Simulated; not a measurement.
# Cu4C3, PBE: a self-consistent calculation at fixed positions

Program: an electronic-structure code (development build), plane waves with its own PAW datasets. The cell is a known structure type with other elements put in, at an estimated volume. It was generated, and needn't be a real material.

## Input

Lengths are in Å, energies in eV and positions fractional. Keys for the starting density, mixing and convergence are left out.

```yaml
crystal:
  lattice:
    - [0.0, -1.65729326, 2.7964603]
    - [0.63528135, -1.53069066, -2.7964603]
    - [8.31658127, 0.0, 0.0]
  atoms:
    - { symbol: Cu, position: [0.295, 0.59, 0.115], spin: 1, spin_axis: [1.0, 0.0, 0.0] }
    - { symbol: C, position: [0.219, 0.438, 0.343] }
    - { symbol: Cu, position: [0.871, 0.742, 0.387], spin: 1, spin_axis: [1.0, 0.0, 0.0] }
    - { symbol: Cu, position: [0.704, 0.408, 0.888], spin: 1, spin_axis: [1.0, 0.0, 0.0] }
    - { symbol: C, position: [0.783, 0.566, 0.651] }
    - { symbol: C, position: [0.0, 0.0, 0.0] }
    - { symbol: Cu, position: [0.131, 0.262, 0.607], spin: 1, spin_axis: [1.0, 0.0, 0.0] }
kpoints:
  mp_grid: { grid: [6, 7, 3], shift: [0.5, 0.5, 0.0] }
magnetization:
  noncollinear: true
  spin_orbit: false
scf:
  occupations: { method: fermi_dirac }
hamiltonian:
  pseudopotentials: { kind: paw }
  xc: pbe
basis:
  ecutwfc: 420
```

## Result

- Free energy: -27244.2984 eV per cell, -3892.0426 eV per atom (its zero depends on the PAW datasets)
- Energy extrapolated to zero smearing: -27244.2313 eV per cell
- Valence electrons: 88
- k-points at the start of the run: 63
- Spin: spinor wavefunctions, with every site's spin moment under 0.01 μB

Electrons near each atom are the smooth valence density's integral over a sphere (radii in Å: Cu 1.40, C 1.06). The spheres may overlap, only waves up to 11 Å⁻¹ are summed, and the values aren't ionic charges.

| Atom | Electrons |
|---|---|
| Cu 1 | 19.20 |
| C 2 | 3.91 |
| Cu 3 | 19.50 |
| Cu 4 | 19.13 |
| C 5 | 3.86 |
| C 6 | 3.64 |
| Cu 7 | 19.48 |

Long-wave Fourier components of the smooth valence density, as its integral over the cell times exp(-iG·r), in electrons:

| h k l | d, Å | Re | Im |
|---|---|---|---|
| 0 0 1 | 8.102 | -1.02 | -0.86 |
| 0 0 2 | 4.051 | 11.5 | 0.06 |
| 1 -1 0 | 2.796 | 14.2 | 0.15 |
| 0 1 1 | 2.796 | 14.2 | 0.15 |
| 1 0 0 | 2.796 | 14.2 | -0.15 |
| 1 -1 -1 | 2.743 | -26.9 | -0.08 |
| 0 1 0 | 2.743 | -26.9 | -0.08 |
| 1 0 1 | 2.743 | -26.8 | 0.08 |
| 0 0 3 | 2.701 | 4.46 | 1.40 |
| 0 1 2 | 2.554 | -10.9 | -0.74 |
| 1 0 -1 | 2.554 | -10.9 | 0.74 |
| 1 -1 1 | 2.554 | -10.9 | -0.74 |
| 1 -1 -2 | 2.436 | -36.2 | -0.03 |
| 0 1 -1 | 2.436 | -36.3 | -0.03 |

This state isn't known to be the ground state.
